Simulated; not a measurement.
# LiFe6Ge6, PBE: a self-consistent calculation at fixed positions

Program: an electronic-structure code (development build), plane waves with its own PAW datasets. The cell is a known structure type with other elements put in, at an estimated volume. It was generated, and needn't be a real material.

## Input

Lengths are in Å, energies in eV and positions fractional. Keys for the starting density, mixing and convergence are left out.

```yaml
crystal:
  lattice:
    - [4.985885, 0.0, 0.0]
    - [-2.492942, 4.317907, 0.0]
    - [0.0, 0.0, 7.783342]
  atoms:
    - { symbol: Li, position: [0.0, 0.0, 0.0] }
    - { symbol: Fe, position: [0.5, 0.0, 0.2486] }
    - { symbol: Fe, position: [0.5, 0.5, 0.2486] }
    - { symbol: Fe, position: [0.0, 0.5, 0.2486] }
    - { symbol: Fe, position: [0.0, 0.5, 0.7514] }
    - { symbol: Fe, position: [0.5, 0.5, 0.7514] }
    - { symbol: Fe, position: [0.5, 0.0, 0.7514] }
    - { symbol: Ge, position: [0.3333, 0.6667, 0.5] }
    - { symbol: Ge, position: [0.6666, 0.3333, 0.5] }
    - { symbol: Ge, position: [0.3333, 0.6667, 0.0] }
    - { symbol: Ge, position: [0.6666, 0.3333, 0.0] }
    - { symbol: Ge, position: [0.0, 0.0, 0.3404] }
    - { symbol: Ge, position: [0.0, 0.0, 0.6596] }
kpoints:
  mp_grid: { grid: [4, 4, 3], shift: [0.0, 0.0, 0.0] }
magnetization:
  spin_polarized: false
scf:
  occupations: { method: fermi_dirac, width: 0.0354 }
  lower_state_search: "off"
hamiltonian:
  pseudopotentials: { kind: paw }
  xc: pbe
basis:
  ecutwfc: 420
```

## Result

- Free energy: -52858.3810 eV per cell, -4066.0293 eV per atom (its zero depends on the PAW datasets)
- Energy extrapolated to zero smearing: -52858.3260 eV per cell
- Valence electrons: 183
- k-points at the start of the run: 14
- Spin: not polarised

Electrons near each atom are the smooth valence density's integral over a sphere (radii in Å: Li 1.40, Fe 1.40, Ge 1.40). The spheres may overlap, only waves up to 11 Å⁻¹ are summed, and the values aren't ionic charges.

| Atom | Electrons |
|---|---|
| Li 1 | 2.78 |
| Fe 2 | 16.27 |
| Fe 3 | 16.27 |
| Fe 4 | 16.27 |
| Fe 5 | 16.27 |
| Fe 6 | 16.27 |
| Fe 7 | 16.27 |
| Ge 8 | 13.40 |
| Ge 9 | 13.40 |
| Ge 10 | 13.39 |
| Ge 11 | 13.39 |
| Ge 12 | 13.23 |
| Ge 13 | 13.23 |

Long-wave Fourier components of the smooth valence density, as its integral over the cell times exp(-iG·r), in electrons:

| h k l | d, Å | Re | Im |
|---|---|---|---|
| 0 0 1 | 7.783 | -10.5 | 0.00 |
| 0 1 0 | 4.318 | -24.7 | 0.00 |
| 1 0 0 | 4.318 | -24.7 | -0.01 |
| 1 -1 0 | 4.318 | -24.7 | -0.01 |
| 0 0 2 | 3.892 | -41.3 | 0.00 |
| 0 1 1 | 3.776 | -9.82 | 0.00 |
| 0 1 -1 | 3.776 | -9.82 | 0.00 |
| 1 0 1 | 3.776 | -9.82 | 0.00 |
| 1 0 -1 | 3.776 | -9.82 | 0.00 |
| 1 -1 1 | 3.776 | -9.82 | 0.00 |
| 1 -1 -1 | 3.776 | -9.82 | 0.00 |
| 0 1 2 | 2.891 | -2.57 | 0.00 |
| 0 1 -2 | 2.891 | -2.57 | 0.00 |
| 1 0 2 | 2.891 | -2.58 | -0.01 |

This state isn't known to be the ground state.
